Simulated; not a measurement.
# Na4O8Rh4, a composed functional: a self-consistent calculation at fixed positions

Program: an electronic-structure code (development build), plane waves with its own PAW datasets. The cell is a slab in vacuum. It was generated, and needn't be a real material.

## Input

Lengths are in Å, energies in eV and positions fractional. Keys for the starting density, mixing and convergence are left out.

```yaml
crystal:
  lattice:
    - [3.186914, 0.0, 0.0]
    - [-0.095874, -5.606245, 0.0]
    - [0.0, 0.0, 18.367642]
  atoms:
    - { symbol: Na, position: [0.114362, 0.958528, 0.032987] }
    - { symbol: Na, position: [0.610679, 0.788796, 0.17408] }
    - { symbol: Na, position: [0.116309, 0.622374, 0.313167] }
    - { symbol: Na, position: [0.594648, 0.472761, 0.457763] }
    - { symbol: O, position: [0.122355, 0.574806, 0.097243] }
    - { symbol: O, position: [0.600225, 0.41337, 0.244032] }
    - { symbol: O, position: [0.11948, 0.261628, 0.38281] }
    - { symbol: O, position: [0.602491, 0.10479, 0.521612] }
    - { symbol: O, position: [0.620258, 0.17062, 0.106721] }
    - { symbol: O, position: [0.114917, 0.019467, 0.250267] }
    - { symbol: O, position: [0.572501, 0.85909, 0.394121] }
    - { symbol: O, position: [0.12064, 0.672977, 0.527165] }
    - { symbol: Rh, position: [0.626305, 0.461243, 0.029402] }
    - { symbol: Rh, position: [0.137753, 0.300717, 0.175591] }
    - { symbol: Rh, position: [0.622314, 0.140513, 0.317886] }
    - { symbol: Rh, position: [0.091402, 0.959935, 0.452176] }
kpoints:
  mp_grid: { grid: [6, 3, 1], shift: [0.5, 0.0, 0.0] }
magnetization:
  spin_polarized: false
scf:
  occupations: { method: fermi_dirac }
  lower_state_search: "off"
hamiltonian:
  pseudopotentials: { kind: paw }
  xc: { exchange: r2scan, correlation: pbe }
basis:
  ecutwfc: 500
```

## Result

- Free energy: -36154.0037 eV per cell, -2259.6252 eV per atom (its zero depends on the PAW datasets)
- Energy extrapolated to zero smearing: -36153.8139 eV per cell
- Valence electrons: 152
- k-points at the start of the run: 9
- Spin: not polarised

Electrons near each atom are the smooth valence density's integral over a sphere (radii in Å: Na 1.40, O 0.95, Rh 1.40). The spheres may overlap, only waves up to 11 Å⁻¹ are summed, and the values aren't ionic charges.

| Atom | Electrons |
|---|---|
| Na 1 | 8.29 |
| Na 2 | 8.36 |
| Na 3 | 8.40 |
| Na 4 | 8.45 |
| O 5 | 5.65 |
| O 6 | 5.70 |
| O 7 | 5.68 |
| O 8 | 5.41 |
| O 9 | 5.63 |
| O 10 | 5.67 |
| O 11 | 5.73 |
| O 12 | 5.37 |
| Rh 13 | 16.03 |
| Rh 14 | 16.29 |
| Rh 15 | 16.38 |
| Rh 16 | 16.30 |

Long-wave Fourier components of the smooth valence density, as its integral over the cell times exp(-iG·r), in electrons:

| h k l | d, Å | Re | Im |
|---|---|---|---|
| 0 0 1 | 18.368 | -9.40 | -83.3 |
| 0 0 2 | 9.184 | 17.1 | -1.51 |
| 0 0 3 | 6.122 | -5.36 | -23.1 |
| 0 1 0 | 5.606 | 3.82 | -16.7 |
| 0 1 1 | 5.362 | -37.7 | -9.49 |
| 0 1 -1 | 5.362 | -4.74 | -3.25 |
| 0 1 2 | 4.785 | -3.55 | 27.1 |
| 0 1 -2 | 4.785 | 1.20 | -3.07 |
| 0 0 4 | 4.592 | 15.8 | -4.33 |
| 0 1 3 | 4.135 | 0.75 | -4.34 |
| 0 1 -3 | 4.135 | -5.42 | -1.58 |
| 0 0 5 | 3.674 | -1.50 | -11.1 |
| 0 1 4 | 3.552 | -4.58 | 7.87 |
| 0 1 -4 | 3.552 | -0.82 | -1.90 |

This state isn't known to be the ground state.
